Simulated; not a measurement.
# K2HgSe2O6, r2SCAN: a self-consistent calculation at fixed positions

Program: an electronic-structure code (development build), plane waves with its own PAW datasets. The cell is a known structure type with other elements put in, then strained and with its atoms displaced. It was generated, and needn't be a real material.

## Input

Lengths are in Å, energies in eV and positions fractional. Keys for the starting density, mixing and convergence are left out.

```yaml
crystal:
  lattice:
    - [5.728922, -0.027173, 0.005583]
    - [-2.887993, 4.697494, -0.068583]
    - [0.021878, -3.206821, 6.114824]
  atoms:
    - { symbol: K, position: [0.817717, 0.613172, 0.413939] }
    - { symbol: K, position: [0.241183, 0.42259, 0.581641] }
    - { symbol: Hg, position: [0.950025, 0.957346, 0.977161] }
    - { symbol: Se, position: [0.612993, 0.238424, 0.888399] }
    - { symbol: Se, position: [0.387268, 0.801317, 0.1398] }
    - { symbol: O, position: [0.743651, 0.05115, 0.768252] }
    - { symbol: O, position: [0.74834, 0.512565, 0.768232] }
    - { symbol: O, position: [0.275404, 0.018129, 0.771735] }
    - { symbol: O, position: [0.283258, 0.020733, 0.263642] }
    - { symbol: O, position: [0.72404, 0.971523, 0.226686] }
    - { symbol: O, position: [0.248416, 0.482377, 0.217734] }
kpoints:
  mp_grid: { grid: [4, 5, 3], shift: [0.5, 0.0, 0.0] }
magnetization:
  spin_polarized: false
scf:
  occupations: { method: fermi_dirac }
  lower_state_search: "off"
hamiltonian:
  pseudopotentials: { kind: paw }
  xc: r2scan
basis:
  ecutwfc: 500
```

## Result

- Free energy: -31275.1862 eV per cell, -2843.1987 eV per atom (its zero depends on the PAW datasets)
- Energy extrapolated to zero smearing: -31275.1862 eV per cell
- Valence electrons: 106
- k-points at the start of the run: 30
- Spin: not polarised

Electrons near each atom are the smooth valence density's integral over a sphere (radii in Å: K 1.40, Hg 1.40, Se 1.40, O 0.95). The spheres may overlap, only waves up to 11 Å⁻¹ are summed, and the values aren't ionic charges.

| Atom | Electrons |
|---|---|
| K 1 | 7.87 |
| K 2 | 7.87 |
| Hg 3 | 19.00 |
| Se 4 | 17.48 |
| Se 5 | 17.46 |
| O 6 | 5.98 |
| O 7 | 5.81 |
| O 8 | 5.89 |
| O 9 | 5.94 |
| O 10 | 5.91 |
| O 11 | 5.69 |

Long-wave Fourier components of the smooth valence density, as its integral over the cell times exp(-iG·r), in electrons:

| h k l | d, Å | Re | Im |
|---|---|---|---|
| 0 0 1 | 6.069 | 27.7 | 0.61 |
| 1 -1 0 | 4.720 | -1.06 | -2.46 |
| 1 0 0 | 4.686 | -4.42 | 4.43 |
| 0 1 -1 | 4.566 | 5.54 | 1.93 |
| 1 -1 1 | 4.350 | 12.9 | 3.11 |
| 1 0 -1 | 4.315 | 15.0 | 4.07 |
| 0 1 0 | 4.117 | 19.1 | 2.47 |
| 1 -1 -1 | 3.311 | -16.2 | -3.12 |
| 0 1 -2 | 3.310 | -17.2 | -2.17 |
| 1 0 1 | 3.303 | -16.7 | 8.67 |
| 0 0 2 | 3.035 | -8.91 | 4.66 |
| 1 -1 2 | 2.947 | 40.4 | 2.91 |
| 1 0 -2 | 2.934 | 37.9 | 0.58 |
| 2 -1 0 | 2.864 | 32.8 | 4.19 |

This state isn't known to be the ground state.
